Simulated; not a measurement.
# AgHg2Ti, r2SCAN: a self-consistent calculation at fixed positions

Program: an electronic-structure code (development build), plane waves with its own PAW datasets. The cell is strained, with displaced atoms. It was generated, and needn't be a real material.

## Input

Lengths are in Å, energies in eV and positions fractional. Keys for the starting density, mixing and convergence are left out.

```yaml
crystal:
  lattice:
    - [4.138568, 0.064568, -0.002877]
    - [0.064568, 4.183785, 0.000356]
    - [-0.002815, 0.000348, 3.977733]
  atoms:
    - { symbol: Ag, position: [0.983741, 0.958495, 0.054997] }
    - { symbol: Hg, position: [0.062909, 0.531796, 0.470586] }
    - { symbol: Hg, position: [0.492866, 0.041513, 0.533562] }
    - { symbol: Ti, position: [0.40582, 0.444947, 0.00954] }
kpoints:
  mp_grid: { grid: [4, 4, 5], shift: [0.5, 0.0, 0.0] }
magnetization:
  spin_polarized: false
scf:
  occupations: { method: fermi_dirac }
  lower_state_search: "off"
hamiltonian:
  pseudopotentials: { kind: paw }
  xc: r2scan
basis:
  ecutwfc: 500
```

## Result

- Free energy: -37761.2067 eV per cell, -9440.3017 eV per atom (its zero depends on the PAW datasets)
- Energy extrapolated to zero smearing: -37761.1501 eV per cell
- Valence electrons: 71
- k-points at the start of the run: 40
- Spin: not polarised

Electrons near each atom are the smooth valence density's integral over a sphere (radii in Å: Ag 1.40, Hg 1.40, Ti 1.40). The spheres may overlap, only waves up to 11 Å⁻¹ are summed, and the values aren't ionic charges.

| Atom | Electrons |
|---|---|
| Ag 1 | 18.39 |
| Hg 2 | 19.10 |
| Hg 3 | 18.92 |
| Ti 4 | 11.14 |

Long-wave Fourier components of the smooth valence density, as its integral over the cell times exp(-iG·r), in electrons:

| h k l | d, Å | Re | Im |
|---|---|---|---|
| 0 1 0 | 4.182 | 6.01 | -0.08 |
| 1 0 0 | 4.137 | 6.46 | -10.1 |
| 0 0 1 | 3.978 | -6.79 | -5.18 |
| 1 1 0 | 2.988 | -6.46 | 20.1 |
| 1 -1 0 | 2.897 | -4.51 | -1.51 |
| 0 1 1 | 2.883 | 6.83 | 2.33 |
| 0 1 -1 | 2.882 | 2.75 | 0.30 |
| 1 0 -1 | 2.869 | 7.09 | 10.7 |
| 1 0 1 | 2.865 | 5.97 | -6.02 |
| 1 1 -1 | 2.390 | 27.9 | 4.65 |
| 1 1 1 | 2.388 | 32.1 | -3.35 |
| 1 -1 -1 | 2.343 | 32.8 | 4.79 |
| 1 -1 1 | 2.340 | 33.7 | -3.03 |
| 0 2 0 | 2.091 | 26.4 | 0.36 |

This state isn't known to be the ground state.
